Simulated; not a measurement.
# ZrB2Co3, HSE06: a self-consistent calculation at fixed positions

Program: an electronic-structure code (development build), plane waves with its own PAW datasets. The cell is a known structure type with other elements put in, at an estimated volume. It was generated, and needn't be a real material.

## Input

Lengths are in Å, energies in eV and positions fractional. Keys for the starting density, mixing and convergence are left out.

```yaml
crystal:
  lattice:
    - [2.42001, 4.191578, 0.0]
    - [-2.42001, 4.191578, 0.0]
    - [0.0, 0.0, 2.927674]
  atoms:
    - { symbol: Zr, position: [0.0, 0.0, 0.0] }
    - { symbol: B, position: [0.3333, 0.3334, 0.0] }
    - { symbol: B, position: [0.6666, 0.6667, 0.0] }
    - { symbol: Co, position: [0.5, 0.5, 0.5] }
    - { symbol: Co, position: [0.5, 0.0, 0.5] }
    - { symbol: Co, position: [0.0, 0.5, 0.5] }
kpoints:
  mp_grid: { grid: [3, 3, 4], shift: [0, 0, 0] }
magnetization:
  spin_polarized: false
scf:
  occupations: { method: fermi_dirac }
hamiltonian:
  pseudopotentials: { kind: paw }
  xc: hse06
basis:
  ecutwfc: 420
```

## Result

The hybrid ran on the mesh above. Its free energy and density were then corrected to a 4×4×6 mesh, by adding the change that a PBE run showed between the two meshes.

- Free energy: -19872.1958 eV per cell, -3312.0326 eV per atom (its zero depends on the PAW datasets)
- Valence electrons: 69
- k-points at the start of the run: 12
- Spin: not polarised

Electrons near each atom are the smooth valence density's integral over a sphere (radii in Å: Zr 1.40, B 1.15, Co 1.39). The spheres may overlap, only waves up to 11 Å⁻¹ are summed, and the values aren't ionic charges.

| Atom | Electrons |
|---|---|
| Zr 1 | 10.07 |
| B 2 | 3.29 |
| B 3 | 3.29 |
| Co 4 | 17.74 |
| Co 5 | 17.74 |
| Co 6 | 17.74 |

Long-wave Fourier components of the smooth valence density, as its integral over the cell times exp(-iG·r), in electrons:

| h k l | d, Å | Re | Im |
|---|---|---|---|
| 0 1 0 | 4.192 | -8.46 | 0.00 |
| 1 0 0 | 4.192 | -8.46 | 0.00 |
| 1 1 0 | 4.192 | -8.46 | 0.00 |
| 0 0 1 | 2.928 | -29.2 | 0.00 |
| 1 -1 0 | 2.420 | -5.06 | 0.00 |
| 1 2 0 | 2.420 | -5.06 | 0.00 |
| 2 1 0 | 2.420 | -5.06 | 0.00 |
| 0 1 1 | 2.400 | 14.5 | 0.00 |
| 0 1 -1 | 2.400 | 14.5 | 0.00 |
| 1 0 1 | 2.400 | 14.5 | 0.00 |
| 1 0 -1 | 2.400 | 14.5 | 0.00 |
| 1 1 1 | 2.400 | 14.5 | 0.00 |
| 1 1 -1 | 2.400 | 14.5 | 0.00 |
| 0 2 0 | 2.096 | 32.6 | 0.00 |

This state isn't known to be the ground state.
